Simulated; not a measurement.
# PrIr3, r2SCAN: a self-consistent calculation at fixed positions

Program: an electronic-structure code (development build), plane waves with its own PAW datasets. The cell is a known structure type with other elements put in, at an estimated volume. It was generated, and needn't be a real material.

## Input

Lengths are in Å, energies in eV and positions fractional. Keys for the starting density, mixing and convergence are left out.

```yaml
crystal:
  lattice:
    - [4.174941, 0.0, 0.0]
    - [0.0, 4.174941, 0.0]
    - [0.0, 0.0, 4.174941]
  atoms:
    - { symbol: Pr, position: [0.0, 0.0, 0.0] }
    - { symbol: Ir, position: [0.0, 0.5, 0.5] }
    - { symbol: Ir, position: [0.5, 0.0, 0.5] }
    - { symbol: Ir, position: [0.5, 0.5, 0.0] }
kpoints:
  mp_grid: { grid: [4, 4, 4], shift: [0.0, 0.0, 0.0] }
magnetization:
  spin_polarized: false
scf:
  occupations: { method: fermi_dirac, width: 0.0913 }
  lower_state_search: "off"
hamiltonian:
  pseudopotentials: { kind: paw }
  xc: r2scan
basis:
  ecutwfc: 500
```

## Result

- Free energy: -42795.6027 eV per cell, -10698.9007 eV per atom (its zero depends on the PAW datasets)
- Energy extrapolated to zero smearing: -42795.5023 eV per cell
- Valence electrons: 64
- k-points at the start of the run: 10
- Spin: not polarised

Electrons near each atom are the smooth valence density's integral over a sphere (radii in Å: Pr 1.40, Ir 1.40). The spheres may overlap, only waves up to 11 Å⁻¹ are summed, and the values aren't ionic charges.

| Atom | Electrons |
|---|---|
| Pr 1 | 10.62 |
| Ir 2 | 15.85 |
| Ir 3 | 15.85 |
| Ir 4 | 15.85 |

Long-wave Fourier components of the smooth valence density, as the integral over the cell of the density times exp(-iG·r), in electrons:

| h k l | d, Å | Re | Im |
|---|---|---|---|
| 0 0 1 | 4.175 | -4.62 | 0.00 |
| 0 1 0 | 4.175 | -4.62 | 0.00 |
| 1 0 0 | 4.175 | -4.62 | 0.00 |
| 0 1 1 | 2.952 | -4.42 | 0.00 |
| 0 1 -1 | 2.952 | -4.42 | 0.00 |
| 1 0 1 | 2.952 | -4.42 | 0.00 |
| 1 0 -1 | 2.952 | -4.42 | 0.00 |
| 1 1 0 | 2.952 | -4.42 | 0.00 |
| 1 -1 0 | 2.952 | -4.42 | 0.00 |
| 1 1 1 | 2.410 | 26.6 | 0.00 |
| 1 1 -1 | 2.410 | 26.6 | 0.00 |
| 1 -1 1 | 2.410 | 26.6 | 0.00 |
| 1 -1 -1 | 2.410 | 26.6 | 0.00 |
| 0 0 2 | 2.087 | 20.9 | 0.00 |

This state isn't known to be the ground state. Spin polarisation was switched off, and a magnetic state may lie much lower.
